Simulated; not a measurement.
# Cl2O8Os4F2, a composed functional: a self-consistent calculation at fixed positions

Program: an electronic-structure code (development build), plane waves with its own PAW datasets. The cell is a slab in vacuum. It was generated, and needn't be a real material.

## Input

Lengths are in Å, energies in eV and positions fractional. Keys for the starting density, mixing and convergence are left out.

```yaml
crystal:
  lattice:
    - [9.73048, 0.0, 0.0]
    - [-0.004412, -4.899484, 0.0]
    - [0.0, 0.0, 20.66638758]
  atoms:
    - { symbol: Cl, position: [0.655389, 0.856004, 0.58730079] }
    - { symbol: Cl, position: [0.159195, 0.177713, 0.5804075] }
    - { symbol: O, position: [0.294203, 0.333371, 0.44093547] }
    - { symbol: O, position: [0.849396, 0.726029, 0.41129588] }
    - { symbol: O, position: [0.051406, 0.708806, 0.50599146] }
    - { symbol: O, position: [0.498248, 0.336162, 0.52450371] }
    - { symbol: Os, position: [0.395726, 0.030219, 0.58775233] }
    - { symbol: Os, position: [0.181141, 0.00748, 0.47256256] }
    - { symbol: O, position: [0.533812, 0.669554, 0.41362387] }
    - { symbol: O, position: [0.820983, 0.345032, 0.51615836] }
    - { symbol: O, position: [0.345262, 0.758492, 0.50949454] }
    - { symbol: O, position: [0.020125, 0.251869, 0.42217833] }
    - { symbol: Os, position: [0.683877, 0.412327, 0.57935023] }
    - { symbol: Os, position: [0.143687, 0.678526, 0.58870412] }
    - { symbol: F, position: [0.421307, 0.525807, 0.47368399] }
    - { symbol: F, position: [0.934475, 0.517844, 0.46990702] }
kpoints:
  mp_grid: { grid: [2, 4, 1], shift: [0.0, 0.0, 0.0] }
magnetization:
  spin_polarized: false
scf:
  occupations: { method: gaussian, width: 0.0557 }
  lower_state_search: "off"
hamiltonian:
  pseudopotentials: { kind: paw }
  xc:
    exchange: { pbe: { weight: 1.0, kappa: 0.736, mu: 0.2214 } }
    correlation: lyp
efield:
  axis: 3
  dipole_correction: true
  amplitude: -0.012
basis:
  ecutwfc: 420
```

## Result

- Free energy: -53759.0684 eV per cell, -3359.9418 eV per atom (its zero depends on the PAW datasets)
- Energy extrapolated to zero smearing: -53759.0422 eV per cell
- Valence electrons: 140
- k-points at the start of the run: 6
- Spin: not polarised

Electrons near each atom are the smooth valence density's integral over a sphere (radii in Å: Cl 1.28, O 0.95, Os 1.40, F 0.96). The spheres may overlap, only waves up to 11 Å⁻¹ are summed, and the values aren't ionic charges.

| Atom | Electrons |
|---|---|
| Cl 1 | 6.32 |
| Cl 2 | 6.39 |
| O 3 | 5.40 |
| O 4 | 5.11 |
| O 5 | 5.62 |
| O 6 | 5.47 |
| Os 7 | 14.44 |
| Os 8 | 14.57 |
| O 9 | 5.13 |
| O 10 | 5.46 |
| O 11 | 5.56 |
| O 12 | 5.25 |
| Os 13 | 14.73 |
| Os 14 | 14.68 |
| F 15 | 6.65 |
| F 16 | 6.54 |

Long-wave Fourier components of the smooth valence density, as its integral over the cell times exp(-iG·r), in electrons:

| h k l | d, Å | Re | Im |
|---|---|---|---|
| 0 0 1 | 20.666 | -126 | 16.6 |
| 0 0 2 | 10.333 | 90.7 | -25.9 |
| 1 0 0 | 9.730 | -1.48 | -23.0 |
| 1 0 1 | 8.803 | 3.17 | 14.5 |
| 1 0 -1 | 8.803 | -1.96 | 28.8 |
| 1 0 2 | 7.084 | -1.39 | -5.61 |
| 1 0 -2 | 7.084 | 4.65 | -30.4 |
| 0 0 3 | 6.889 | -45.4 | 24.3 |
| 1 0 3 | 5.622 | -3.86 | -1.20 |
| 1 0 -3 | 5.622 | -4.60 | 27.7 |
| 0 0 4 | 5.167 | 4.94 | -13.5 |
| 0 1 0 | 4.899 | -10.8 | 4.35 |
| 2 0 0 | 4.865 | -4.70 | -8.36 |
| 0 1 1 | 4.767 | 10.7 | 0.17 |

This state isn't known to be the ground state.
